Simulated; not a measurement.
# P2Y2Ag2, r2SCAN: a self-consistent calculation at fixed positions

Program: an electronic-structure code (development build), plane waves with its own PAW datasets. The cell is a known structure type with other elements put in, at an estimated volume. It was generated, and needn't be a real material.

## Input

Lengths are in Å, energies in eV and positions fractional. Keys for the starting density, mixing and convergence are left out.

```yaml
crystal:
  lattice:
    - [4.319464, 0.0, 0.0]
    - [-2.159732, 3.740769, 0.0]
    - [0.0, 0.0, 8.062868]
  atoms:
    - { symbol: P, position: [0.3333, 0.6667, 0.25] }
    - { symbol: P, position: [0.6666, 0.3333, 0.75] }
    - { symbol: "Y", position: [0.0, 0.0, 0.0] }
    - { symbol: "Y", position: [0.0, 0.0, 0.5] }
    - { symbol: Ag, position: [0.3333, 0.6667, 0.75] }
    - { symbol: Ag, position: [0.6666, 0.3333, 0.25] }
kpoints:
  mp_grid: { grid: [5, 5, 3], shift: [0.0, 0.0, 0.5] }
magnetization:
  spin_polarized: false
scf:
  occupations: { method: fermi_dirac }
  lower_state_search: "off"
hamiltonian:
  pseudopotentials: { kind: paw }
  xc: r2scan
basis:
  ecutwfc: 500
```

## Result

- Free energy: -24450.3277 eV per cell, -4075.0546 eV per atom (its zero depends on the PAW datasets)
- Energy extrapolated to zero smearing: -24450.2713 eV per cell
- Valence electrons: 70
- k-points at the start of the run: 18
- Spin: not polarised

Electrons near each atom are the smooth valence density's integral over a sphere (radii in Å: P 1.39, Y 1.40, Ag 1.40). The spheres may overlap, only waves up to 11 Å⁻¹ are summed, and the values aren't ionic charges.

| Atom | Electrons |
|---|---|
| P 1 | 4.57 |
| P 2 | 4.57 |
| Y 3 | 8.72 |
| Y 4 | 8.72 |
| Ag 5 | 18.31 |
| Ag 6 | 18.31 |

Long-wave Fourier components of the smooth valence density, as its integral over the cell times exp(-iG·r), in electrons:

| h k l | d, Å | Re | Im |
|---|---|---|---|
| 0 0 2 | 4.031 | -21.9 | 0.00 |
| 0 1 0 | 3.741 | -4.23 | 0.00 |
| 1 0 0 | 3.741 | -4.24 | -0.01 |
| 1 -1 0 | 3.741 | -4.24 | -0.01 |
| 0 1 1 | 3.393 | -19.8 | 0.00 |
| 0 1 -1 | 3.393 | 19.8 | 0.00 |
| 1 0 1 | 3.393 | 19.8 | 0.01 |
| 1 0 -1 | 3.393 | -19.8 | -0.01 |
| 1 -1 1 | 3.393 | -19.8 | -0.01 |
| 1 -1 -1 | 3.393 | 19.8 | 0.01 |
| 0 1 2 | 2.742 | 22.4 | 0.00 |
| 0 1 -2 | 2.742 | 22.4 | 0.00 |
| 1 0 2 | 2.742 | 22.4 | 0.00 |
| 1 0 -2 | 2.742 | 22.4 | 0.00 |

This state isn't known to be the ground state.
